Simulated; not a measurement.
# Co4Ni2Se10, r2SCAN: a self-consistent calculation at fixed positions

Program: an electronic-structure code (development build), plane waves with its own PAW datasets. The cell is a known structure type with other elements put in, then strained and with its atoms displaced. It was generated, and needn't be a real material.

## Input

Lengths are in Å, energies in eV and positions fractional. Keys for the starting density, mixing and convergence are left out.

```yaml
crystal:
  lattice:
    - [3.379732, 0.037885, -0.138452]
    - [0.064605, 6.001475, -0.023324]
    - [-0.624865, -0.061731, 15.382801]
  atoms:
    - { symbol: Co, position: [0.240372, 0.470396, 0.113028] }
    - { symbol: Co, position: [0.739401, 0.526969, 0.623058] }
    - { symbol: Co, position: [0.775027, 0.545231, 0.878537] }
    - { symbol: Co, position: [0.278023, 0.496062, 0.379875] }
    - { symbol: Ni, position: [0.737045, 0.465409, 0.246889] }
    - { symbol: Ni, position: [0.296392, 0.521048, 0.743518] }
    - { symbol: Se, position: [0.273903, 0.272187, 0.546701] }
    - { symbol: Se, position: [0.71148, 0.75117, 0.033455] }
    - { symbol: Se, position: [0.763445, 0.729779, 0.463351] }
    - { symbol: Se, position: [0.241333, 0.275139, 0.959787] }
    - { symbol: Se, position: [0.738624, 0.197233, 0.142944] }
    - { symbol: Se, position: [0.271194, 0.841899, 0.658302] }
    - { symbol: Se, position: [0.195128, 0.840429, 0.846236] }
    - { symbol: Se, position: [0.748717, 0.172941, 0.359662] }
    - { symbol: Se, position: [0.781391, 0.286562, 0.752099] }
    - { symbol: Se, position: [0.244384, 0.724942, 0.246964] }
kpoints:
  mp_grid: { grid: [5, 3, 2], shift: [0.0, 0.5, 0.5] }
magnetization:
  spin_polarized: false
scf:
  occupations: { method: fermi_dirac }
  lower_state_search: "off"
hamiltonian:
  pseudopotentials: { kind: paw }
  xc: r2scan
basis:
  ecutwfc: 500
```

## Result

- Free energy: -86997.5342 eV per cell, -5437.3459 eV per atom (its zero depends on the PAW datasets)
- Energy extrapolated to zero smearing: -86997.3301 eV per cell
- Valence electrons: 264
- k-points at the start of the run: 15
- Spin: not polarised

Electrons near each atom are the smooth valence density's integral over a sphere (radii in Å: Co 1.39, Ni 1.38, Se 1.40). The spheres may overlap, only waves up to 11 Å⁻¹ are summed, and the values aren't ionic charges.

| Atom | Electrons |
|---|---|
| Co 1 | 16.61 |
| Co 2 | 16.61 |
| Co 3 | 16.54 |
| Co 4 | 16.50 |
| Ni 5 | 18.00 |
| Ni 6 | 18.22 |
| Se 7 | 14.78 |
| Se 8 | 14.79 |
| Se 9 | 14.83 |
| Se 10 | 14.82 |
| Se 11 | 15.03 |
| Se 12 | 14.90 |
| Se 13 | 14.89 |
| Se 14 | 14.84 |
| Se 15 | 15.29 |
| Se 16 | 15.11 |

Long-wave Fourier components of the smooth valence density, as its integral over the cell times exp(-iG·r), in electrons:

| h k l | d, Å | Re | Im |
|---|---|---|---|
| 0 0 1 | 15.344 | 1.16 | 4.15 |
| 0 0 2 | 7.672 | -24.5 | -2.17 |
| 0 1 0 | 6.000 | -78.5 | 0.60 |
| 0 1 -1 | 5.601 | 11.6 | -2.31 |
| 0 1 1 | 5.576 | -10.5 | 0.95 |
| 0 0 3 | 5.115 | 3.38 | -5.73 |
| 0 1 -2 | 4.742 | 25.2 | -4.00 |
| 0 1 2 | 4.712 | 14.2 | 2.11 |
| 0 1 -3 | 3.905 | 7.34 | 1.23 |
| 0 1 3 | 3.880 | -7.86 | 0.57 |
| 0 0 4 | 3.836 | -13.5 | 3.49 |
| 1 0 0 | 3.371 | -4.42 | 0.95 |
| 1 0 -1 | 3.350 | -11.0 | -3.83 |
| 0 1 -4 | 3.242 | 2.94 | 7.95 |

This state isn't known to be the ground state.
